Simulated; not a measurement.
# Rh3Br3As3, r2SCAN0: a self-consistent calculation at fixed positions

Program: an electronic-structure code (development build), plane waves with its own PAW datasets. The cell is a known structure type with other elements put in, at an estimated volume. It was generated, and needn't be a real material.

## Input

Lengths are in Å, energies in eV and positions fractional. Keys for the starting density, mixing and convergence are left out.

```yaml
crystal:
  lattice:
    - [7.058947, 0.0, 0.0]
    - [-3.529473, 6.113231, 0.0]
    - [0.0, 0.0, 4.111085]
  atoms:
    - { symbol: Rh, position: [0.261, 0.0, 0.0] }
    - { symbol: Rh, position: [0.739, 0.739, 0.0] }
    - { symbol: Rh, position: [0.0, 0.261, 0.0] }
    - { symbol: Br, position: [0.588, 0.0, 0.5] }
    - { symbol: Br, position: [0.412, 0.412, 0.5] }
    - { symbol: Br, position: [0.0, 0.588, 0.5] }
    - { symbol: As, position: [0.0, 0.0, 0.5] }
    - { symbol: As, position: [0.3333, 0.6667, 0.0] }
    - { symbol: As, position: [0.6667, 0.3333, 0.0] }
kpoints:
  mp_grid: { grid: [2, 2, 3], shift: [0, 0, 0] }
magnetization:
  spin_polarized: false
scf:
  occupations: { method: fermi_dirac }
hamiltonian:
  pseudopotentials: { kind: paw }
  xc: r2scan0
basis:
  ecutwfc: 500
```

## Result

The hybrid ran on the mesh above. Its free energy and density were then corrected to a 3×3×5 mesh, by adding the change that an r2SCAN run showed between the two meshes.

- Free energy: -42204.1996 eV per cell, -4689.3555 eV per atom (its zero depends on the PAW datasets)
- Valence electrons: 117
- k-points at the start of the run: 6
- Spin: not polarised

Electrons near each atom are the smooth valence density's integral over a sphere (radii in Å: Rh 1.40, Br 1.40, As 1.40). The spheres may overlap, only waves up to 11 Å⁻¹ are summed, and the values aren't ionic charges.

| Atom | Electrons |
|---|---|
| Rh 1 | 16.09 |
| Rh 2 | 16.08 |
| Rh 3 | 16.09 |
| Br 4 | 6.06 |
| Br 5 | 6.06 |
| Br 6 | 6.06 |
| As 7 | 13.80 |
| As 8 | 13.71 |
| As 9 | 13.71 |

Long-wave Fourier components of the smooth valence density, as its integral over the cell times exp(-iG·r), in electrons:

| h k l | d, Å | Re | Im |
|---|---|---|---|
| 0 1 0 | 6.113 | 9.13 | 0.00 |
| 1 0 0 | 6.113 | 9.13 | 0.00 |
| 1 -1 0 | 6.113 | 9.11 | 0.00 |
| 0 0 1 | 4.111 | 38.3 | 0.00 |
| 1 1 0 | 3.530 | 14.4 | -18.8 |
| 1 -2 0 | 3.530 | 14.4 | -18.8 |
| 2 -1 0 | 3.530 | 14.4 | 18.8 |
| 0 1 1 | 3.411 | -8.88 | 0.00 |
| 0 1 -1 | 3.411 | -8.88 | 0.00 |
| 1 0 1 | 3.411 | -8.88 | 0.00 |
| 1 0 -1 | 3.411 | -8.88 | 0.00 |
| 1 -1 1 | 3.411 | -8.88 | 0.00 |
| 1 -1 -1 | 3.411 | -8.88 | 0.00 |
| 0 2 0 | 3.057 | -5.05 | 0.00 |

This state isn't known to be the ground state.
